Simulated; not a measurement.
# Sm4Se3N2, PBE: a self-consistent calculation at fixed positions

Program: an electronic-structure code (development build), plane waves with its own PAW datasets. The cell is a known structure type with other elements put in, then strained and with its atoms displaced. It was generated, and needn't be a real material.

## Input

Lengths are in Å, energies in eV and positions fractional. Keys for the starting density, mixing and convergence are left out.

```yaml
crystal:
  lattice:
    - [0.0877, 3.975876, -0.072242]
    - [6.536729, -1.839633, 0.089022]
    - [0.013901, 2.133043, -7.880055]
  atoms:
    - { symbol: Sm, position: [0.10724, 0.86327, 0.636457] }
    - { symbol: Sm, position: [0.894756, 0.141556, 0.359219] }
    - { symbol: Se, position: [0.988666, 0.988674, 0.000714] }
    - { symbol: "N", position: [0.271466, 0.929346, 0.364213] }
    - { symbol: "N", position: [0.708295, 0.067509, 0.643103] }
    - { symbol: Se, position: [0.394207, 0.553899, 0.779089] }
    - { symbol: Se, position: [0.614617, 0.444003, 0.226511] }
    - { symbol: Sm, position: [0.292273, 0.724399, 0.148438] }
    - { symbol: Sm, position: [0.711847, 0.265723, 0.850084] }
kpoints:
  mp_grid: { grid: [5, 3, 3], shift: [0.0, 0.5, 0.0] }
magnetization:
  spin_polarized: false
scf:
  occupations: { method: fermi_dirac }
  lower_state_search: "off"
hamiltonian:
  pseudopotentials: { kind: paw }
  xc: pbe
basis:
  ecutwfc: 420
```

## Result

- Free energy: -50150.6528 eV per cell, -5572.2948 eV per atom (its zero depends on the PAW datasets)
- Energy extrapolated to zero smearing: -50149.1761 eV per cell
- Valence electrons: 122
- k-points at the start of the run: 23
- Spin: not polarised

Electrons near each atom are the smooth valence density's integral over a sphere (radii in Å: Sm 1.40, Se 1.40, N 1.02). The spheres may overlap, only waves up to 11 Å⁻¹ are summed, and the values aren't ionic charges.

| Atom | Electrons |
|---|---|
| Sm 1 | 13.84 |
| Sm 2 | 13.78 |
| Se 3 | 15.18 |
| N 4 | 4.88 |
| N 5 | 4.89 |
| Se 6 | 15.13 |
| Se 7 | 15.15 |
| Sm 8 | 13.87 |
| Sm 9 | 13.91 |

Long-wave Fourier components of the smooth valence density, as its integral over the cell times exp(-iG·r), in electrons:

| h k l | d, Å | Re | Im |
|---|---|---|---|
| 0 0 1 | 7.839 | 12.4 | -0.18 |
| 0 1 0 | 6.575 | 9.64 | 0.58 |
| 0 1 -1 | 5.071 | -6.92 | 0.20 |
| 0 1 1 | 5.006 | -8.94 | 1.77 |
| 0 0 2 | 3.920 | -23.0 | 0.64 |
| 1 0 1 | 3.767 | -0.29 | 0.21 |
| 1 0 0 | 3.711 | 2.71 | 1.28 |
| 1 -1 1 | 3.684 | 1.68 | 1.42 |
| 1 -1 0 | 3.620 | 1.65 | 0.15 |
| 0 1 -2 | 3.386 | 3.05 | 2.37 |
| 0 1 2 | 3.348 | 56.7 | 1.28 |
| 0 2 0 | 3.288 | 12.8 | 0.95 |
| 1 0 2 | 3.148 | 10.7 | -0.72 |
| 1 -1 2 | 3.107 | -5.56 | 0.10 |

This state isn't known to be the ground state.
